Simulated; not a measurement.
# YBO4Si, r2SCAN: a self-consistent calculation at fixed positions

Program: an electronic-structure code (development build), plane waves with its own PAW datasets. The cell is a known structure type with other elements put in, at an estimated volume. It was generated, and needn't be a real material.

## Input

Lengths are in Å, energies in eV and positions fractional. Keys for the starting density, mixing and convergence are left out.

```yaml
crystal:
  lattice:
    - [0.0, 4.713858, 0.0]
    - [4.713858, 0.0, 0.0]
    - [2.356929, 2.356929, -3.648202]
  atoms:
    - { symbol: "Y", position: [0.5, 0.5, 0.0] }
    - { symbol: B, position: [0.75, 0.25, 0.5] }
    - { symbol: O, position: [0.283, 0.3984, 0.743] }
    - { symbol: O, position: [0.6016, 0.026, 0.257] }
    - { symbol: O, position: [0.974, 0.8586, 0.743] }
    - { symbol: O, position: [0.1414, 0.717, 0.257] }
    - { symbol: Si, position: [0.0, 0.0, 0.0] }
kpoints:
  mp_grid: { grid: [5, 5, 5], shift: [0.0, 0.0, 0.0] }
magnetization:
  spin_polarized: false
scf:
  occupations: { method: fermi_dirac }
  lower_state_search: "off"
hamiltonian:
  pseudopotentials: { kind: paw }
  xc: r2scan
basis:
  ecutwfc: 500
```

## Result

- Free energy: -6931.0483 eV per cell, -990.1498 eV per atom (its zero depends on the PAW datasets)
- Energy extrapolated to zero smearing: -6931.0482 eV per cell
- Valence electrons: 42
- k-points at the start of the run: 21
- Spin: not polarised

Electrons near each atom are the smooth valence density's integral over a sphere (radii in Å: Y 1.40, B 1.15, O 0.95, Si 1.40). The spheres may overlap, only waves up to 11 Å⁻¹ are summed, and the values aren't ionic charges.

| Atom | Electrons |
|---|---|
| Y 1 | 9.05 |
| B 2 | 2.09 |
| O 3 | 5.75 |
| O 4 | 5.75 |
| O 5 | 5.75 |
| O 6 | 5.75 |
| Si 7 | 5.61 |

Long-wave Fourier components of the smooth valence density, as its integral over the cell times exp(-iG·r), in electrons:

| h k l | d, Å | Re | Im |
|---|---|---|---|
| 0 1 0 | 3.959 | -1.96 | 3.46 |
| 0 1 1 | 3.959 | -1.96 | -3.46 |
| 1 0 0 | 3.959 | -1.96 | -3.46 |
| 1 0 1 | 3.959 | -1.96 | 3.46 |
| 0 0 1 | 3.648 | 5.41 | 0.00 |
| 1 1 1 | 3.333 | 4.16 | 0.00 |
| 1 -1 0 | 3.333 | 4.16 | 0.00 |
| 1 1 0 | 2.461 | 5.38 | 12.8 |
| 1 1 2 | 2.461 | 5.38 | -12.8 |
| 1 -1 1 | 2.461 | 5.38 | 12.8 |
| 1 -1 -1 | 2.461 | 5.38 | -12.8 |
| 0 2 1 | 2.357 | -5.07 | 0.00 |
| 2 0 1 | 2.357 | -5.07 | 0.00 |
| 0 1 2 | 2.161 | -5.42 | -3.58 |

This state isn't known to be the ground state.
